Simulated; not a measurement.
# KDyS2, RPBE: a self-consistent calculation at fixed positions

Program: an electronic-structure code (development build), plane waves with its own PAW datasets. The cell is a known structure type with other elements put in, at an estimated volume. It was generated, and needn't be a real material.

## Input

Lengths are in Å, energies in eV and positions fractional. Keys for the starting density, mixing and convergence are left out.

```yaml
crystal:
  lattice:
    - [4.111214, 0.0, 0.0]
    - [-2.055607, 3.560421, 0.0]
    - [-2.055607, 1.186807, 7.401059]
  atoms:
    - { symbol: K, position: [0.0, 0.0, 0.0] }
    - { symbol: Dy, position: [0.5, 0.5, 0.5] }
    - { symbol: S, position: [0.23463, 0.76537, 0.70389] }
    - { symbol: S, position: [0.76537, 0.23463, 0.29611] }
kpoints:
  mp_grid: { grid: [5, 5, 3], shift: [0.5, 0.5, 0.0] }
magnetization:
  spin_polarized: false
scf:
  occupations: { method: fermi_dirac }
  lower_state_search: "off"
hamiltonian:
  pseudopotentials: { kind: paw }
  xc: rpbe
basis:
  ecutwfc: 420
```

## Result

- Free energy: -13973.0655 eV per cell, -3493.2664 eV per atom (its zero depends on the PAW datasets)
- Energy extrapolated to zero smearing: -13972.6825 eV per cell
- Valence electrons: 41
- k-points at the start of the run: 24
- Spin: not polarised

Electrons near each atom are the smooth valence density's integral over a sphere (radii in Å: K 1.40, Dy 1.40, S 1.32). The spheres may overlap, only waves up to 11 Å⁻¹ are summed, and the values aren't ionic charges.

| Atom | Electrons |
|---|---|
| K 1 | 7.85 |
| Dy 2 | 17.78 |
| S 3 | 5.34 |
| S 4 | 5.34 |

Long-wave Fourier components of the smooth valence density, as its integral over the cell times exp(-iG·r), in electrons:

| h k l | d, Å | Re | Im |
|---|---|---|---|
| 0 0 1 | 7.401 | -13.3 | 0.00 |
| 0 0 2 | 3.700 | 14.2 | 0.00 |
| 0 1 0 | 3.515 | -7.50 | 0.00 |
| 1 0 0 | 3.515 | -7.50 | 0.00 |
| 1 -1 -1 | 3.515 | -7.50 | 0.00 |
| 0 1 1 | 3.390 | 12.9 | 0.00 |
| 1 0 -1 | 3.390 | 12.9 | 0.00 |
| 1 -1 0 | 3.390 | 12.9 | 0.00 |
| 0 1 -1 | 2.997 | 22.7 | 0.00 |
| 1 0 1 | 2.997 | 22.7 | 0.00 |
| 1 -1 -2 | 2.997 | 22.7 | 0.00 |
| 0 1 2 | 2.778 | -5.10 | 0.00 |
| 1 0 -2 | 2.778 | -5.10 | 0.00 |
| 1 -1 1 | 2.778 | -5.10 | 0.00 |

This state isn't known to be the ground state.
